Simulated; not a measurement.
# Pd2O2, a composed functional: a self-consistent calculation at fixed positions

Program: an electronic-structure code (development build), plane waves with its own PAW datasets. The cell is strained, with displaced atoms. It was generated, and needn't be a real material.

## Input

Lengths are in Å, energies in eV and positions fractional. Keys for the starting density, mixing and convergence are left out.

```yaml
crystal:
  lattice:
    - [6.039108, -0.00845, 0.005408]
    - [-0.004225, 3.006298, -0.006834]
    - [0.004687, -0.011846, 5.231222]
  atoms:
    - { symbol: Pd, position: [0.964143, 0.994212, 0.988838] }
    - { symbol: Pd, position: [0.436252, 0.00152, 0.004119] }
    - { symbol: O, position: [0.211925, 0.549574, 0.479479] }
    - { symbol: O, position: [0.807315, 0.424692, 0.534715] }
kpoints:
  mp_grid: { grid: [3, 6, 4], shift: [0.0, 0.5, 0.0] }
magnetization:
  spin_polarized: false
scf:
  occupations: { method: gaussian, width: 0.0141 }
  lower_state_search: "off"
hamiltonian:
  pseudopotentials: { kind: paw }
  xc:
    exchange: { pbe: { weight: 1.0, kappa: 1.122, mu: 0.1648 } }
    correlation: pbe
basis:
  ecutwfc: 420
```

## Result

- Free energy: -14980.1495 eV per cell, -3745.0374 eV per atom (its zero depends on the PAW datasets)
- Energy extrapolated to zero smearing: -14980.1485 eV per cell
- Valence electrons: 48
- k-points at the start of the run: 36
- Spin: not polarised

Electrons near each atom are the smooth valence density's integral over a sphere (radii in Å: Pd 1.40, O 0.95). The spheres may overlap, only waves up to 11 Å⁻¹ are summed, and the values aren't ionic charges.

| Atom | Electrons |
|---|---|
| Pd 1 | 16.69 |
| Pd 2 | 16.74 |
| O 3 | 5.09 |
| O 4 | 5.10 |

Long-wave Fourier components of the smooth valence density, as the integral over the cell of the density times exp(-iG·r), in electrons:

| h k l | d, Å | Re | Im |
|---|---|---|---|
| 1 0 0 | 6.039 | 4.16 | -2.88 |
| 0 0 1 | 5.231 | 19.8 | 1.16 |
| 1 0 1 | 3.958 | -4.17 | -0.58 |
| 1 0 -1 | 3.950 | -0.20 | -3.58 |
| 2 0 0 | 3.019 | 11.4 | 14.3 |
| 0 1 0 | 3.006 | 15.3 | -0.33 |
| 1 -1 0 | 2.694 | -4.27 | -1.54 |
| 1 1 0 | 2.688 | 1.14 | -1.32 |
| 2 0 1 | 2.617 | 21.7 | 11.5 |
| 0 0 2 | 2.616 | 27.8 | 0.28 |
| 2 0 -1 | 2.613 | 23.5 | 10.9 |
| 0 1 -1 | 2.612 | 27.0 | 0.62 |
| 0 1 1 | 2.601 | 27.8 | 0.99 |
| 1 0 2 | 2.402 | 4.09 | -0.47 |

This state isn't known to be the ground state.
